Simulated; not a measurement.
# Sb4C2S, PBE: a self-consistent calculation at fixed positions

Program: an electronic-structure code (development build), plane waves with its own PAW datasets. The cell is a crystal's, with a point defect. It was generated, and needn't be a real material.

## Input

Lengths are in Å, energies in eV and positions fractional. Keys for the starting density, mixing and convergence are left out.

```yaml
crystal:
  lattice:
    - [1.785082, 3.09841, -0.002081]
    - [-1.793492, 3.103265, -0.005222]
    - [0.010962, -0.014711, 12.494284]
  atoms:
    - { symbol: Sb, position: [0.370568, 0.26882, 0.084181] }
    - { symbol: Sb, position: [0.620016, 0.612078, 0.605538] }
    - { symbol: Sb, position: [0.282888, 0.38147, 0.405258] }
    - { symbol: Sb, position: [0.643678, 0.613694, 0.885748] }
    - { symbol: C, position: [0.024773, 0.933031, 0.010606] }
    - { symbol: C, position: [0.993359, 0.995546, 0.497628] }
    - { symbol: S, position: [0.374719, 0.357389, 0.748212] }
kpoints:
  mp_grid: { grid: [6, 6, 2], shift: [0.5, 0.0, 0.0] }
magnetization:
  spin_polarized: false
scf:
  occupations: { method: fermi_dirac }
  lower_state_search: "off"
hamiltonian:
  pseudopotentials: { kind: paw }
  xc: pbe
basis:
  ecutwfc: 420
```

## Result

- Free energy: -27333.5686 eV per cell, -3904.7955 eV per atom (its zero depends on the PAW datasets)
- Energy extrapolated to zero smearing: -27333.5167 eV per cell
- Valence electrons: 74
- k-points at the start of the run: 36
- Spin: not polarised

Electrons near each atom are the smooth valence density's integral over a sphere (radii in Å: Sb 1.40, C 1.06, S 1.32). The spheres may overlap, only waves up to 11 Å⁻¹ are summed, and the values aren't ionic charges.

| Atom | Electrons |
|---|---|
| Sb 1 | 13.18 |
| Sb 2 | 13.21 |
| Sb 3 | 13.08 |
| Sb 4 | 13.15 |
| C 5 | 3.67 |
| C 6 | 3.65 |
| S 7 | 5.57 |

Long-wave Fourier components of the smooth valence density, as its integral over the cell times exp(-iG·r), in electrons:

| h k l | d, Å | Re | Im |
|---|---|---|---|
| 0 0 1 | 12.494 | -0.07 | 8.37 |
| 0 0 2 | 6.247 | 18.0 | 0.54 |
| 0 0 3 | 4.165 | 0.65 | -7.08 |
| 0 0 4 | 3.124 | -20.6 | -3.70 |
| 0 1 0 | 3.103 | -18.5 | -4.44 |
| 1 1 0 | 3.101 | -5.40 | 0.31 |
| 1 0 0 | 3.096 | -17.3 | -4.36 |
| 0 1 -1 | 3.014 | 17.7 | 4.29 |
| 1 1 -1 | 3.011 | -18.7 | -4.97 |
| 0 1 1 | 3.010 | -8.51 | -8.03 |
| 1 1 1 | 3.008 | 14.1 | 5.55 |
| 1 0 1 | 3.005 | -17.4 | -3.86 |
| 1 0 -1 | 3.005 | 11.8 | 7.06 |
| 0 1 -2 | 2.782 | 2.52 | 3.70 |

This state isn't known to be the ground state.
